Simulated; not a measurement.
# K3GaF6, LDA with spin-orbit coupling: a self-consistent calculation at fixed positions

Program: an electronic-structure code (development build), plane waves with its own PAW datasets. The cell is strained, with displaced atoms. It was generated, and needn't be a real material.

## Input

Lengths are in Å, energies in eV and positions fractional. Keys for the starting density, mixing and convergence are left out.

```yaml
crystal:
  lattice:
    - [-0.080391, 4.331563, 4.376213]
    - [4.400606, -0.044166, 4.339988]
    - [4.32735, 4.222082, 0.02909]
  atoms:
    - { symbol: K, position: [0.255969, 0.252289, 0.251214] }
    - { symbol: K, position: [0.755792, 0.745144, 0.752233] }
    - { symbol: K, position: [0.007305, 0.000221, 0.002877] }
    - { symbol: Ga, position: [0.497707, 0.497713, 0.505624] }
    - { symbol: F, position: [0.705793, 0.294027, 0.288408] }
    - { symbol: F, position: [0.292802, 0.715191, 0.288125] }
    - { symbol: F, position: [0.289191, 0.702428, 0.713277] }
    - { symbol: F, position: [0.708748, 0.291323, 0.711041] }
    - { symbol: F, position: [0.292991, 0.29209, 0.707986] }
    - { symbol: F, position: [0.714436, 0.702992, 0.288587] }
kpoints:
  mp_grid: { grid: [4, 4, 4], shift: [0.5, 0.0, 0.5] }
magnetization:
  noncollinear: true
  spin_orbit: true
scf:
  occupations: { method: fermi_dirac, width: 0.0125 }
hamiltonian:
  pseudopotentials: { kind: paw_fr }
  xc: lda
basis:
  ecutwfc: 420
```

## Result

- Free energy: -12969.4108 eV per cell, -1296.9411 eV per atom (its zero depends on the PAW datasets)
- Energy extrapolated to zero smearing: -12969.4108 eV per cell
- Valence electrons: 82
- k-points at the start of the run: 32
- Spin: spinor wavefunctions, with every site's spin moment under 0.01 μB

Electrons near each atom are the smooth valence density's integral over a sphere (radii in Å: K 1.40, Ga 1.40, F 0.96). The spheres may overlap, only waves up to 11 Å⁻¹ are summed, and the values aren't ionic charges.

| Atom | Electrons |
|---|---|
| K 1 | 7.79 |
| K 2 | 7.79 |
| K 3 | 7.92 |
| Ga 4 | 14.47 |
| F 5 | 6.72 |
| F 6 | 6.73 |
| F 7 | 6.73 |
| F 8 | 6.74 |
| F 9 | 6.75 |
| F 10 | 6.72 |

Long-wave Fourier components of the smooth valence density, as its integral over the cell times exp(-iG·r), in electrons:

| h k l | d, Å | Re | Im |
|---|---|---|---|
| 1 0 0 | 5.108 | -13.9 | -0.42 |
| 0 1 0 | 5.051 | -14.6 | -0.19 |
| 1 1 1 | 4.984 | -14.0 | -0.40 |
| 0 0 1 | 4.939 | -13.3 | 0.21 |
| 0 1 1 | 4.402 | 18.4 | -0.27 |
| 1 1 0 | 4.343 | 18.4 | 0.47 |
| 1 0 1 | 4.296 | 18.2 | -0.01 |
| 1 -1 0 | 3.131 | 16.5 | -1.34 |
| 1 0 -1 | 3.094 | 16.1 | 0.08 |
| 1 2 1 | 3.090 | 16.6 | -1.58 |
| 2 1 1 | 3.078 | 16.3 | -0.41 |
| 0 1 -1 | 3.032 | 15.9 | 1.09 |
| 1 1 2 | 3.022 | 15.8 | -1.13 |
| 1 -1 -1 | 2.676 | -1.69 | -0.27 |

This state isn't known to be the ground state.
